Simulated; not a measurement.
# Cu2Br2, ωPBEh: a self-consistent calculation at fixed positions

Program: an electronic-structure code (development build), plane waves with its own PAW datasets. The cell matches entry 9008864 of the Crystallography Open Database, at 1.039 times its volume per atom.

## Input

Lengths are in Å, energies in eV and positions fractional. Keys for the starting density, mixing and convergence are left out.

```yaml
crystal:
  lattice:
    - [4.11192057, 0.0, 0.0]
    - [-2.05596029, 3.5610245, 0.0]
    - [0.0, 0.0, 6.7451702]
  atoms:
    - { symbol: Cu, position: [0.33333, 0.66667, 0.0], spin: 1.0 }
    - { symbol: Cu, position: [0.66666, 0.33333, 0.5], spin: 1.0 }
    - { symbol: Br, position: [0.33333, 0.66667, 0.385], spin: 0.0 }
    - { symbol: Br, position: [0.66666, 0.33333, 0.885], spin: 0.0 }
kpoints:
  mp_grid: { grid: [3, 3, 2], shift: [0, 0, 0] }
magnetization:
  spin_polarized: true
scf:
  occupations: { method: methfessel_paxton, width: 0.0224 }
hamiltonian:
  pseudopotentials: { kind: paw }
  xc: wpbeh
basis:
  ecutwfc: 420
```

## Result

The hybrid ran on the mesh above. Its free energy and density were then corrected to a 5×5×3 mesh, by adding the change that a PBE run showed between the two meshes.

- Free energy: -18820.0205 eV per cell, -4705.0051 eV per atom (its zero depends on the PAW datasets)
- Valence electrons: 52
- k-points at the start of the run: 6
- Spin: collinear, with every site's spin moment under 0.01 μB

Electrons near each atom are the smooth valence density's integral over a sphere (radii in Å: Cu 1.40, Br 1.40). The spheres may overlap, only waves up to 11 Å⁻¹ are summed, and the values aren't ionic charges.

| Atom | Electrons |
|---|---|
| Cu 1 | 18.37 |
| Cu 2 | 18.37 |
| Br 3 | 6.19 |
| Br 4 | 6.19 |

Long-wave Fourier components of the smooth valence density, as its integral over the cell times exp(-iG·r), in electrons:

| h k l | d, Å | Re | Im |
|---|---|---|---|
| 0 1 0 | 3.561 | -19.4 | 0.00 |
| 1 -1 0 | 3.561 | -19.4 | 0.00 |
| 1 0 0 | 3.561 | -19.4 | 0.00 |
| 0 0 2 | 3.373 | 31.5 | 6.83 |
| 0 1 1 | 3.149 | 3.53 | 21.9 |
| 0 1 -1 | 3.149 | -3.53 | 21.9 |
| 1 -1 1 | 3.149 | 3.53 | 21.9 |
| 1 -1 -1 | 3.149 | -3.53 | 21.9 |
| 1 0 1 | 3.149 | -3.53 | -21.9 |
| 1 0 -1 | 3.149 | 3.53 | -21.9 |
| 0 1 2 | 2.449 | -13.4 | -1.73 |
| 0 1 -2 | 2.449 | -13.4 | 1.73 |
| 1 0 2 | 2.449 | -13.4 | -1.73 |
| 1 0 -2 | 2.449 | -13.4 | 1.73 |

This state isn't known to be the ground state.
